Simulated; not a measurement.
# Lu16, PBE: a self-consistent calculation at fixed positions

Program: an electronic-structure code (development build), plane waves with its own PAW datasets. The cell is a slab in vacuum. It was generated, and needn't be a real material.

## Input

Lengths are in Å, energies in eV and positions fractional. Keys for the starting density, mixing and convergence are left out.

```yaml
crystal:
  lattice:
    - [3.621613, 0.0, 0.0]
    - [0.08148, -5.58585, 0.0]
    - [0.0, 0.0, 36.498057]
  atoms:
    - { symbol: Lu, position: [0.533209, 0.727479, 0.023151] }
    - { symbol: Lu, position: [0.949686, 0.726932, 0.114145] }
    - { symbol: Lu, position: [0.388762, 0.762558, 0.194189] }
    - { symbol: Lu, position: [0.756482, 0.740585, 0.284848] }
    - { symbol: Lu, position: [0.220932, 0.73242, 0.370101] }
    - { symbol: Lu, position: [0.64795, 0.708699, 0.449515] }
    - { symbol: Lu, position: [0.086758, 0.727007, 0.533674] }
    - { symbol: Lu, position: [0.540129, 0.715052, 0.626034] }
    - { symbol: Lu, position: [0.955993, 0.227965, 0.054286] }
    - { symbol: Lu, position: [0.372229, 0.230989, 0.14132] }
    - { symbol: Lu, position: [0.822796, 0.198635, 0.227722] }
    - { symbol: Lu, position: [0.267489, 0.239035, 0.310919] }
    - { symbol: Lu, position: [0.677491, 0.199068, 0.392047] }
    - { symbol: Lu, position: [0.122644, 0.201054, 0.480349] }
    - { symbol: Lu, position: [0.594162, 0.226471, 0.567376] }
    - { symbol: Lu, position: [0.010952, 0.172464, 0.645898] }
kpoints:
  mp_grid: { grid: [5, 3, 1], shift: [0.5, 0.0, 0.0] }
magnetization:
  spin_polarized: false
scf:
  occupations: { method: fermi_dirac }
  lower_state_search: "off"
hamiltonian:
  pseudopotentials: { kind: paw }
  xc: pbe
basis:
  ecutwfc: 420
```

## Result

- Free energy: -235714.8478 eV per cell, -14732.1780 eV per atom (its zero depends on the PAW datasets)
- Energy extrapolated to zero smearing: -235714.3559 eV per cell
- Valence electrons: 400
- k-points at the start of the run: 8
- Spin: not polarised

Electrons near each atom are the smooth valence density's integral over a sphere (radii in Å: Lu 1.40). The spheres may overlap, only waves up to 11 Å⁻¹ are summed, and the values aren't ionic charges.

| Atom | Electrons |
|---|---|
| Lu 1 | 22.71 |
| Lu 2 | 22.79 |
| Lu 3 | 22.83 |
| Lu 4 | 22.78 |
| Lu 5 | 22.84 |
| Lu 6 | 22.81 |
| Lu 7 | 22.76 |
| Lu 8 | 22.78 |
| Lu 9 | 22.74 |
| Lu 10 | 22.81 |
| Lu 11 | 22.81 |
| Lu 12 | 22.82 |
| Lu 13 | 22.83 |
| Lu 14 | 22.78 |
| Lu 15 | 22.79 |
| Lu 16 | 22.82 |

Long-wave Fourier components of the smooth valence density, as its integral over the cell times exp(-iG·r), in electrons:

| h k l | d, Å | Re | Im |
|---|---|---|---|
| 0 0 1 | 36.498 | -84.7 | -135 |
| 0 0 2 | 18.249 | 38.0 | -74.1 |
| 0 0 3 | 12.166 | 11.7 | -1.17 |
| 0 0 4 | 9.124 | -28.4 | -27.2 |
| 0 0 5 | 7.300 | 19.4 | -34.3 |
| 0 0 6 | 6.083 | 18.3 | 4.73 |
| 0 1 0 | 5.586 | 19.5 | 4.28 |
| 0 1 1 | 5.522 | -1.83 | 3.15 |
| 0 1 -1 | 5.522 | -12.9 | 14.1 |
| 0 1 2 | 5.341 | -15.6 | 4.80 |
| 0 1 -2 | 5.341 | -2.83 | 17.9 |
| 0 0 7 | 5.214 | -14.8 | -21.2 |
| 0 1 3 | 5.076 | 4.47 | 6.01 |
| 0 1 -3 | 5.076 | -3.75 | -6.57 |

This state isn't known to be the ground state.
